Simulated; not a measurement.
# CrF6K2Na, r2SCAN +U: a self-consistent calculation at fixed positions

Program: an electronic-structure code (development build), plane waves with its own PAW datasets. The cell is strained, with displaced atoms. It was generated, and needn't be a real material.

## Input

Lengths are in Å, energies in eV and positions fractional. Keys for the starting density, mixing and convergence are left out.

```yaml
crystal:
  lattice:
    - [-0.033199, 4.15198, 4.157792]
    - [4.182038, -0.02336, 4.147953]
    - [4.196363, 4.156466, -0.037685]
  atoms:
    - { symbol: Cr, position: [0.984335, 0.002201, 0.016111], spin: 3.0 }
    - { symbol: F, position: [0.759784, 0.237069, 0.217979] }
    - { symbol: F, position: [0.235299, 0.760133, 0.251446] }
    - { symbol: F, position: [0.240918, 0.757219, 0.76508] }
    - { symbol: F, position: [0.772323, 0.237472, 0.765968] }
    - { symbol: F, position: [0.210945, 0.238408, 0.769136] }
    - { symbol: F, position: [0.760122, 0.78393, 0.231513] }
    - { symbol: K, position: [0.243542, 0.243898, 0.251849] }
    - { symbol: K, position: [0.734845, 0.751812, 0.749772] }
    - { symbol: Na, position: [0.498139, 0.511899, 0.494581] }
kpoints:
  mp_grid: { grid: [4, 4, 4], shift: [0.5, 0.0, 0.0] }
magnetization:
  spin_polarized: true
scf:
  occupations: { method: methfessel_paxton, width: 0.1088 }
hamiltonian:
  pseudopotentials: { kind: paw }
  xc: r2scan
  hubbard:
    projectors: all-electron-ortho-atomic
    sites: [{ species: Cr, l: d, u_eff: 4.16 }]
    double_counting: amf
basis:
  ecutwfc: 500
```

## Result

- Free energy: -12830.2145 eV per cell, -1283.0214 eV per atom (its zero depends on the PAW datasets)
- Energy extrapolated to zero smearing: -12830.2145 eV per cell
- Valence electrons: 83
- k-points at the start of the run: 32
- Spin: collinear
- Total spin moment of the cell: about 3.0 μB

Electrons near each atom are the smooth valence density's integral over a sphere (radii in Å: Cr 1.40, F 0.96, K 1.40, Na 1.40). The spheres may overlap, only waves up to 11 Å⁻¹ are summed, and the values aren't ionic charges. The spin moments are the program's own, from other spheres that don't overlap.

| Atom | Electrons | Spin moment, μB |
|---|---|---|
| Cr 1 | 14.12 | 2.20 |
| F 2 | 6.78 | 0.06 |
| F 3 | 6.74 | 0.04 |
| F 4 | 6.73 | 0.03 |
| F 5 | 6.75 | 0.04 |
| F 6 | 6.75 | 0.05 |
| F 7 | 6.78 | 0.06 |
| K 8 | 7.80 | 0.00 |
| K 9 | 7.81 | 0.00 |
| Na 10 | 8.54 | 0.00 |

Eigenvalues of the Hubbard occupation matrices (spin up; spin down):

- Cr 1 3d: 0.18 0.19 0.98 0.98 0.98; 0.09 0.10 0.10 0.22 0.24

Long-wave Fourier components of the smooth valence density, as its integral over the cell times exp(-iG·r), in electrons:

| h k l | d, Å | Re | Im |
|---|---|---|---|
| 0 0 1 | 4.849 | 7.57 | -1.27 |
| 1 0 0 | 4.842 | 7.51 | 1.05 |
| 0 1 0 | 4.828 | 7.61 | 0.35 |
| 1 1 1 | 4.792 | 9.23 | 0.15 |
| 0 1 1 | 4.206 | 18.3 | -4.06 |
| 1 1 0 | 4.171 | 18.6 | -0.86 |
| 1 0 1 | 4.166 | 18.2 | 2.26 |
| 1 0 -1 | 2.979 | 15.2 | 2.36 |
| 1 -1 0 | 2.966 | 14.7 | 4.49 |
| 0 1 -1 | 2.958 | 15.0 | -0.09 |
| 1 1 2 | 2.953 | 15.3 | -0.06 |
| 1 2 1 | 2.945 | 15.4 | -1.18 |
| 2 1 1 | 2.938 | 15.3 | 2.67 |
| 1 -1 -1 | 2.542 | 2.23 | 1.90 |

A later search on this cell and these settings reached a state 4.7 meV per atom lower, so the state above isn't the ground state.
